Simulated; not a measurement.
# Cu, a composed functional: a self-consistent calculation at fixed positions

Program: an electronic-structure code (development build), plane waves with its own PAW datasets. The system is an isolated atom, molecule or cluster in a periodic box.

## Input

Lengths are in Å, energies in eV and positions fractional. Keys for the starting density, mixing and convergence are left out.

```yaml
crystal:
  lattice:
    - [11.669489, 0.0, 0.0]
    - [0.0, 10.569657, 0.0]
    - [0.0, 0.0, 9.150059]
  atoms:
    - { symbol: Cu, position: [0.848532, 0.818946, 0.96521] }
kpoints:
  mp_grid: { grid: [1, 1, 1], shift: [0.0, 0.0, 0.0] }
magnetization:
  spin_polarized: false
scf:
  occupations: { method: cold, width: 0.0139 }
  lower_state_search: "off"
hamiltonian:
  pseudopotentials: { kind: paw }
  xc:
    exchange: { pbe: { weight: 1.0, kappa: 1.002, mu: 0.238 } }
    correlation: pbe
basis:
  ecutwfc: 420
```

## Result

- Free energy: -6631.7078 eV per cell, -6631.7078 eV per atom (its zero depends on the PAW datasets)
- Energy extrapolated to zero smearing: -6631.7063 eV per cell
- Valence electrons: 19
- k-points at the start of the run: 1
- Spin: not polarised

Electrons near each atom are the smooth valence density's integral over a sphere (radii in Å: Cu 1.40). The spheres may overlap, only waves up to 11 Å⁻¹ are summed, and the values aren't ionic charges.

| Atom | Electrons |
|---|---|
| Cu 1 | 17.90 |

Long-wave Fourier components of the smooth valence density, as its integral over the cell times exp(-iG·r), in electrons:

| h k l | d, Å | Re | Im |
|---|---|---|---|
| 1 0 0 | 11.669 | 10.8 | 15.1 |
| 0 1 0 | 10.570 | 7.76 | 16.8 |
| 0 0 1 | 9.150 | 17.9 | 3.98 |
| 1 1 0 | 7.834 | -8.98 | 15.7 |
| 1 -1 0 | 7.834 | 17.8 | -3.35 |
| 1 0 1 | 7.200 | 7.00 | 16.5 |
| 1 0 -1 | 7.200 | 13.3 | 12.0 |
| 0 1 1 | 6.918 | 3.81 | 17.5 |
| 0 1 -1 | 6.918 | 10.9 | 14.2 |
| 1 1 1 | 5.951 | -11.8 | 13.0 |
| 1 1 -1 | 5.951 | -5.19 | 16.8 |
| 1 -1 1 | 5.951 | 17.5 | 0.57 |
| 1 -1 -1 | 5.951 | 16.1 | -6.90 |
| 2 0 0 | 5.835 | -5.71 | 16.5 |

This state isn't known to be the ground state.
